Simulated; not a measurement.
# Cu2Ca2Bi4, a composed functional: a self-consistent calculation at fixed positions

Program: an electronic-structure code (development build), plane waves with its own PAW datasets. The cell is a known structure type with other elements put in, then strained and with its atoms displaced. It was generated, and needn't be a real material.

## Input

Lengths are in Å, energies in eV and positions fractional. Keys for the starting density, mixing and convergence are left out.

```yaml
crystal:
  lattice:
    - [4.499219, -0.031256, -0.011922]
    - [2.287184, -5.451581, -0.007465]
    - [0.019993, -0.002097, -7.528017]
  atoms:
    - { symbol: Cu, position: [0.740358, 0.437015, 0.741356] }
    - { symbol: Cu, position: [0.239039, 0.596347, 0.260506] }
    - { symbol: Ca, position: [0.085899, 0.858153, 0.755805] }
    - { symbol: Ca, position: [0.945273, 0.09801, 0.247826] }
    - { symbol: Bi, position: [0.399213, 0.277681, 0.963488] }
    - { symbol: Bi, position: [0.610153, 0.701265, 0.433279] }
    - { symbol: Bi, position: [0.661505, 0.744078, 0.081133] }
    - { symbol: Bi, position: [0.325999, 0.333926, 0.526233] }
kpoints:
  mp_grid: { grid: [4, 4, 3], shift: [0.5, 0.0, 0.5] }
magnetization:
  spin_polarized: false
scf:
  occupations: { method: fermi_dirac, width: 0.0974 }
  lower_state_search: "off"
hamiltonian:
  pseudopotentials: { kind: paw }
  xc: { exchange: { slater: 0.11, rpbe: 0.89 }, correlation: pbe }
basis:
  ecutwfc: 420
```

## Result

- Free energy: -66324.5301 eV per cell, -8290.5663 eV per atom (its zero depends on the PAW datasets)
- Energy extrapolated to zero smearing: -66324.4693 eV per cell
- Valence electrons: 118
- k-points at the start of the run: 24
- Spin: not polarised

Electrons near each atom are the smooth valence density's integral over a sphere (radii in Å: Cu 1.40, Ca 1.40, Bi 1.40). The spheres may overlap, only waves up to 11 Å⁻¹ are summed, and the values aren't ionic charges.

| Atom | Electrons |
|---|---|
| Cu 1 | 18.48 |
| Cu 2 | 18.93 |
| Ca 3 | 8.43 |
| Ca 4 | 8.56 |
| Bi 5 | 12.98 |
| Bi 6 | 13.16 |
| Bi 7 | 13.08 |
| Bi 8 | 13.02 |

Long-wave Fourier components of the smooth valence density, as its integral over the cell times exp(-iG·r), in electrons:

| h k l | d, Å | Re | Im |
|---|---|---|---|
| 0 0 1 | 7.528 | -2.43 | -6.70 |
| 0 1 0 | 5.436 | -31.0 | 5.95 |
| 0 1 1 | 4.408 | 27.7 | -4.21 |
| 0 1 -1 | 4.406 | -11.3 | 1.63 |
| 1 1 0 | 4.178 | 6.09 | 2.61 |
| 1 0 0 | 4.137 | -14.0 | -1.16 |
| 0 0 2 | 3.764 | -15.2 | 0.79 |
| 1 1 1 | 3.661 | 11.0 | 5.94 |
| 1 1 -1 | 3.645 | -17.6 | 1.54 |
| 1 0 1 | 3.633 | -17.4 | 4.80 |
| 1 0 -1 | 3.618 | 16.2 | 4.12 |
| 0 1 2 | 3.095 | 10.7 | -9.10 |
| 0 1 -2 | 3.094 | 10.1 | -7.40 |
| 1 2 0 | 2.841 | 7.87 | 0.14 |

This state isn't known to be the ground state.
